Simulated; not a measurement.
# Pd2As2Se8Cd2, PBE: a self-consistent calculation at fixed positions

Program: an electronic-structure code (development build), plane waves with its own PAW datasets. The cell is a known structure type with other elements put in, then strained and with its atoms displaced. It was generated, and needn't be a real material.

## Input

Lengths are in Å, energies in eV and positions fractional. Keys for the starting density, mixing and convergence are left out.

```yaml
crystal:
  lattice:
    - [-10.22658, 0.020386, 0.001907]
    - [0.009482, -5.066475, 3.172678]
    - [-0.010666, 5.077657, 3.190483]
  atoms:
    - { symbol: Pd, position: [0.499131, 0.654719, 0.668459] }
    - { symbol: Pd, position: [0.003054, 0.650783, 0.640623] }
    - { symbol: As, position: [0.235057, 0.966119, 0.399961] }
    - { symbol: As, position: [0.767883, 0.408594, 0.938922] }
    - { symbol: Se, position: [0.260628, 0.332486, 0.476232] }
    - { symbol: Se, position: [0.75192, 0.449873, 0.339286] }
    - { symbol: Se, position: [0.435357, 0.721761, 0.188373] }
    - { symbol: Se, position: [0.562966, 0.158959, 0.691998] }
    - { symbol: Se, position: [0.055937, 0.713423, 0.169309] }
    - { symbol: Se, position: [0.940685, 0.12071, 0.698813] }
    - { symbol: Se, position: [0.765774, 0.729326, 0.920382] }
    - { symbol: Se, position: [0.259213, 0.927168, 0.779465] }
    - { symbol: Cd, position: [0.242791, 0.380123, 0.016516] }
    - { symbol: Cd, position: [0.756214, 0.048932, 0.372794] }
kpoints:
  mp_grid: { grid: [2, 4, 4], shift: [0.0, 0.0, 0.5] }
magnetization:
  spin_polarized: false
scf:
  occupations: { method: fermi_dirac, width: 0.0548 }
  lower_state_search: "off"
hamiltonian:
  pseudopotentials: { kind: paw }
  xc: pbe
basis:
  ecutwfc: 420
```

## Result

- Free energy: -83916.1198 eV per cell, -5994.0086 eV per atom (its zero depends on the PAW datasets)
- Energy extrapolated to zero smearing: -83916.0813 eV per cell
- Valence electrons: 234
- k-points at the start of the run: 16
- Spin: not polarised

Electrons near each atom are the smooth valence density's integral over a sphere (radii in Å: Pd 1.40, As 1.40, Se 1.40, Cd 1.40). The spheres may overlap, only waves up to 11 Å⁻¹ are summed, and the values aren't ionic charges.

| Atom | Electrons |
|---|---|
| Pd 1 | 16.91 |
| Pd 2 | 16.95 |
| As 3 | 14.53 |
| As 4 | 14.70 |
| Se 5 | 15.31 |
| Se 6 | 15.08 |
| Se 7 | 14.88 |
| Se 8 | 14.86 |
| Se 9 | 14.95 |
| Se 10 | 14.96 |
| Se 11 | 15.52 |
| Se 12 | 15.03 |
| Cd 13 | 18.80 |
| Cd 14 | 18.89 |

Long-wave Fourier components of the smooth valence density, as its integral over the cell times exp(-iG·r), in electrons:

| h k l | d, Å | Re | Im |
|---|---|---|---|
| 1 0 0 | 10.226 | 4.77 | -0.30 |
| 0 0 1 | 5.399 | -14.6 | 16.3 |
| 0 1 0 | 5.382 | -9.64 | 13.6 |
| 2 0 0 | 5.113 | -42.9 | 6.92 |
| 0 1 -1 | 5.072 | -32.2 | 6.48 |
| 1 0 1 | 4.779 | -1.38 | -0.59 |
| 1 0 -1 | 4.770 | 5.84 | 2.60 |
| 1 -1 0 | 4.766 | -5.04 | -7.82 |
| 1 1 0 | 4.759 | 6.71 | -3.33 |
| 1 -1 1 | 4.551 | 15.7 | 4.73 |
| 1 1 -1 | 4.537 | -20.7 | -2.05 |
| 2 0 1 | 3.717 | -14.8 | 34.6 |
| 2 -1 0 | 3.710 | -1.80 | -41.8 |
| 2 0 -1 | 3.708 | -11.6 | -29.3 |

This state isn't known to be the ground state.
